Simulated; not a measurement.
# SrP2Ni2, PBE: a self-consistent calculation at fixed positions

Program: an electronic-structure code (development build), plane waves with its own PAW datasets. The cell is a known structure type with other elements put in, then strained and with its atoms displaced. It was generated, and needn't be a real material.

## Input

Lengths are in Å, energies in eV and positions fractional. Keys for the starting density, mixing and convergence are left out.

```yaml
crystal:
  lattice:
    - [-0.015279, 4.148936, -0.012558]
    - [4.2033, -0.015279, 0.007334]
    - [2.085046, 2.08218, -5.207818]
  atoms:
    - { symbol: Sr, position: [0.931429, 0.999642, 0.043019] }
    - { symbol: P, position: [0.450974, 0.354751, 0.19895] }
    - { symbol: P, position: [0.617084, 0.558377, 0.774326] }
    - { symbol: Ni, position: [0.738129, 0.246759, 0.487898] }
    - { symbol: Ni, position: [0.280313, 0.693886, 0.522234] }
kpoints:
  mp_grid: { grid: [5, 5, 4], shift: [0.0, 0.5, 0.0] }
magnetization:
  spin_polarized: false
scf:
  occupations: { method: fermi_dirac }
  lower_state_search: "off"
hamiltonian:
  pseudopotentials: { kind: paw }
  xc: pbe
basis:
  ecutwfc: 420
```

## Result

- Free energy: -16736.9481 eV per cell, -3347.3896 eV per atom (its zero depends on the PAW datasets)
- Energy extrapolated to zero smearing: -16736.8882 eV per cell
- Valence electrons: 56
- k-points at the start of the run: 51
- Spin: not polarised

Electrons near each atom are the smooth valence density's integral over a sphere (radii in Å: Sr 1.40, P 1.39, Ni 1.38). The spheres may overlap, only waves up to 11 Å⁻¹ are summed, and the values aren't ionic charges.

| Atom | Electrons |
|---|---|
| Sr 1 | 8.20 |
| P 2 | 4.71 |
| P 3 | 4.68 |
| Ni 4 | 17.47 |
| Ni 5 | 17.45 |

Long-wave Fourier components of the smooth valence density, as the integral over the cell of the density times exp(-iG·r), in electrons:

| h k l | d, Å | Re | Im |
|---|---|---|---|
| 0 0 1 | 5.205 | -23.5 | -0.82 |
| 0 1 0 | 3.902 | -3.10 | -2.14 |
| 0 1 1 | 3.893 | 3.63 | -2.80 |
| 1 0 1 | 3.862 | 9.45 | 0.84 |
| 1 0 0 | 3.846 | -3.11 | 3.73 |
| 1 -1 0 | 2.963 | -18.0 | 6.55 |
| 1 1 1 | 2.942 | -19.0 | -1.38 |
| 0 1 -1 | 2.680 | 11.7 | 2.76 |
| 0 1 2 | 2.671 | 5.69 | -1.37 |
| 1 0 2 | 2.670 | -3.36 | 0.59 |
| 1 0 -1 | 2.654 | 4.29 | 2.29 |
| 0 0 2 | 2.603 | 25.6 | -3.96 |
| 1 -1 1 | 2.583 | 26.2 | -5.82 |
| 1 -1 -1 | 2.568 | 27.6 | -3.24 |

This state isn't known to be the ground state. Spin polarisation was switched off, and a magnetic state may lie much lower.
